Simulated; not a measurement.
# K4TlP2, PBE with spin-orbit coupling: a self-consistent calculation at fixed positions

Program: an electronic-structure code (development build), plane waves with its own PAW datasets. The cell is a known structure type with other elements put in, then strained and with its atoms displaced. It was generated, and needn't be a real material.

## Input

Lengths are in Å, energies in eV and positions fractional. Keys for the starting density, mixing and convergence are left out.

```yaml
crystal:
  lattice:
    - [2.918611, 5.07336, -0.040214]
    - [-2.985755, 5.112126, 0.008142]
    - [-0.054295, -3.42452, 9.303654]
  atoms:
    - { symbol: K, position: [0.405637, 0.420816, 0.167559] }
    - { symbol: K, position: [0.568995, 0.673644, 0.833714] }
    - { symbol: Tl, position: [0.070026, 0.997086, 0.005969] }
    - { symbol: P, position: [0.082026, 0.093543, 0.26795] }
    - { symbol: P, position: [0.862203, 0.948843, 0.730646] }
    - { symbol: K, position: [0.217998, 0.193338, 0.596116] }
    - { symbol: K, position: [0.790451, 0.828473, 0.374763] }
kpoints:
  mp_grid: { grid: [4, 4, 2], shift: [0.5, 0.0, 0.5] }
magnetization:
  noncollinear: true
  spin_orbit: true
scf:
  occupations: { method: fermi_dirac }
hamiltonian:
  pseudopotentials: { kind: paw_fr }
  xc: pbe
basis:
  ecutwfc: 420
```

## Result

- Free energy: -19143.9302 eV per cell, -2734.8472 eV per atom (its zero depends on the PAW datasets)
- Energy extrapolated to zero smearing: -19143.8665 eV per cell
- Valence electrons: 59
- k-points at the start of the run: 16
- Spin: spinor wavefunctions, with every site's spin moment under 0.01 μB

Electrons near each atom are the smooth valence density's integral over a sphere (radii in Å: K 1.40, Tl 1.40, P 1.39). The spheres may overlap, only waves up to 11 Å⁻¹ are summed, and the values aren't ionic charges.

| Atom | Electrons |
|---|---|
| K 1 | 7.82 |
| K 2 | 7.83 |
| Tl 3 | 11.39 |
| P 4 | 4.32 |
| P 5 | 4.21 |
| K 6 | 7.84 |
| K 7 | 7.82 |

Long-wave Fourier components of the smooth valence density, as its integral over the cell times exp(-iG·r), in electrons:

| h k l | d, Å | Re | Im |
|---|---|---|---|
| 0 0 1 | 9.292 | 6.55 | -1.60 |
| 0 1 0 | 5.062 | 13.3 | 1.76 |
| 1 1 -1 | 5.015 | 9.19 | -2.06 |
| 1 0 0 | 4.981 | 5.83 | -4.37 |
| 0 1 -1 | 4.803 | 3.67 | 1.18 |
| 1 0 -1 | 4.798 | 1.96 | -1.99 |
| 1 1 0 | 4.773 | 4.63 | -3.71 |
| 0 0 2 | 4.646 | -1.71 | -0.27 |
| 0 1 1 | 4.157 | -2.57 | 3.98 |
| 1 1 -2 | 4.124 | -1.72 | -2.29 |
| 1 0 1 | 4.071 | -1.56 | -5.41 |
| 1 0 -2 | 3.787 | 25.1 | -5.47 |
| 0 1 -2 | 3.757 | 25.5 | -4.62 |
| 1 1 1 | 3.748 | 25.6 | -6.58 |

This state isn't known to be the ground state.
